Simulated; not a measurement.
# SrS2K, PBEsol: a self-consistent calculation at fixed positions

Program: an electronic-structure code (development build), plane waves with its own PAW datasets. The cell is a known structure type with other elements put in, then strained and with its atoms displaced. It was generated, and needn't be a real material.

## Input

Lengths are in Å, energies in eV and positions fractional. Keys for the starting density, mixing and convergence are left out.

```yaml
crystal:
  lattice:
    - [2.17485, 3.555472, 0.068182]
    - [-1.998729, 3.453788, 0.021392]
    - [-1.97091, 1.213001, 7.294788]
  atoms:
    - { symbol: Sr, position: [0.424406, 0.018537, 0.486693] }
    - { symbol: S, position: [0.157046, 0.525307, 0.716604] }
    - { symbol: S, position: [0.825633, 0.377784, 0.31578] }
    - { symbol: K, position: [0.93212, 0.094638, 0.018048] }
kpoints:
  mp_grid: { grid: [5, 5, 3], shift: [0.5, 0.5, 0.0] }
magnetization:
  spin_polarized: false
scf:
  occupations: { method: fermi_dirac, width: 0.141 }
  lower_state_search: "off"
hamiltonian:
  pseudopotentials: { kind: paw }
  xc: pbesol
basis:
  ecutwfc: 420
```

## Result

- Free energy: -6782.0936 eV per cell, -1695.5234 eV per atom (its zero depends on the PAW datasets)
- Energy extrapolated to zero smearing: -6781.9632 eV per cell
- Valence electrons: 31
- k-points at the start of the run: 38
- Spin: not polarised

Electrons near each atom are the smooth valence density's integral over a sphere (radii in Å: Sr 1.40, S 1.32, K 1.40). The spheres may overlap, only waves up to 11 Å⁻¹ are summed, and the values aren't ionic charges.

| Atom | Electrons |
|---|---|
| Sr 1 | 8.30 |
| S 2 | 5.18 |
| S 3 | 5.41 |
| K 4 | 7.89 |

Long-wave Fourier components of the smooth valence density, as its integral over the cell times exp(-iG·r), in electrons:

| h k l | d, Å | Re | Im |
|---|---|---|---|
| 0 0 1 | 7.300 | -3.90 | -1.27 |
| 0 0 2 | 3.650 | 5.71 | 0.84 |
| 1 0 0 | 3.631 | 3.92 | 0.09 |
| 0 1 1 | 3.460 | -2.12 | -3.67 |
| 1 1 0 | 3.443 | 0.13 | -3.05 |
| 1 0 -1 | 3.439 | 3.53 | 4.01 |
| 1 1 1 | 3.359 | 4.40 | -0.77 |
| 0 1 0 | 3.346 | 4.44 | -5.44 |
| 1 0 1 | 3.091 | 12.8 | 3.89 |
| 0 1 2 | 2.945 | 13.0 | -2.87 |
| 1 1 -1 | 2.916 | 13.6 | 3.15 |
| 1 1 2 | 2.769 | 3.51 | -3.43 |
| 1 0 -2 | 2.765 | 0.11 | 1.60 |
| 0 1 -1 | 2.746 | 2.89 | -0.10 |

This state isn't known to be the ground state.
